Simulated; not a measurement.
# Ga3Mg3Gd3, r2SCAN: a self-consistent calculation at fixed positions

Program: an electronic-structure code (development build), plane waves with its own PAW datasets. The cell is a known structure type with other elements put in, at an estimated volume. It was generated, and needn't be a real material.

## Input

Lengths are in Å, energies in eV and positions fractional. Keys for the starting density, mixing and convergence are left out.

```yaml
crystal:
  lattice:
    - [3.732868, 6.465514, 0.0]
    - [-3.732868, 6.465514, 0.0]
    - [0.0, 0.0, 4.523169]
  atoms:
    - { symbol: Ga, position: [0.6667, 0.6666, 0.5] }
    - { symbol: Ga, position: [0.3333, 0.3334, 0.5] }
    - { symbol: Mg, position: [0.7558, 0.2442, 0.5] }
    - { symbol: Mg, position: [0.2442, 0.0, 0.5] }
    - { symbol: Mg, position: [0.0, 0.7558, 0.5] }
    - { symbol: Ga, position: [0.0, 0.0, 0.0] }
    - { symbol: Gd, position: [0.42356, 0.57644, 0.0] }
    - { symbol: Gd, position: [0.57644, 0.0, 0.0] }
    - { symbol: Gd, position: [0.0, 0.42356, 0.0] }
kpoints:
  mp_grid: { grid: [3, 3, 4], shift: [0.0, 0.0, 0.5] }
magnetization:
  spin_polarized: false
scf:
  occupations: { method: fermi_dirac }
  lower_state_search: standard
hamiltonian:
  pseudopotentials: { kind: paw }
  xc: r2scan
basis:
  ecutwfc: 500
```

## Result

- Free energy: -45169.4426 eV per cell, -5018.8270 eV per atom (its zero depends on the PAW datasets)
- Energy extrapolated to zero smearing: -45169.2074 eV per cell
- Valence electrons: 123
- k-points at the start of the run: 18 (the crystal's symmetry wasn't imposed)
- Spin: not polarised

Electrons near each atom are the smooth valence density's integral over a sphere (radii in Å: Ga 1.40, Mg 1.40, Gd 1.40). The spheres may overlap, only waves up to 11 Å⁻¹ are summed, and the values aren't ionic charges.

| Atom | Electrons |
|---|---|
| Ga 1 | 12.07 |
| Ga 2 | 12.07 |
| Mg 3 | 8.92 |
| Mg 4 | 8.92 |
| Mg 5 | 8.92 |
| Ga 6 | 12.05 |
| Gd 7 | 15.81 |
| Gd 8 | 15.81 |
| Gd 9 | 15.81 |

Long-wave Fourier components of the smooth valence density, as its integral over the cell times exp(-iG·r), in electrons:

| h k l | d, Å | Re | Im |
|---|---|---|---|
| 1 0 0 | 6.465 | -2.41 | 0.00 |
| 0 1 0 | 6.465 | -2.42 | 0.00 |
| 1 1 0 | 6.465 | -2.41 | 0.00 |
| 0 0 1 | 4.523 | 5.28 | 0.00 |
| 1 -1 0 | 3.733 | 8.68 | 6.56 |
| 2 1 0 | 3.733 | 8.68 | -6.56 |
| 1 2 0 | 3.733 | 8.68 | 6.56 |
| 1 0 1 | 3.706 | 2.51 | -0.01 |
| 1 0 -1 | 3.706 | 2.51 | 0.01 |
| 0 1 1 | 3.706 | 2.51 | 0.00 |
| 0 1 -1 | 3.706 | 2.52 | 0.00 |
| 1 1 1 | 3.706 | 2.51 | 0.01 |
| 1 1 -1 | 3.706 | 2.51 | -0.01 |
| 2 0 0 | 3.233 | 16.6 | 0.00 |

This state isn't known to be the ground state.
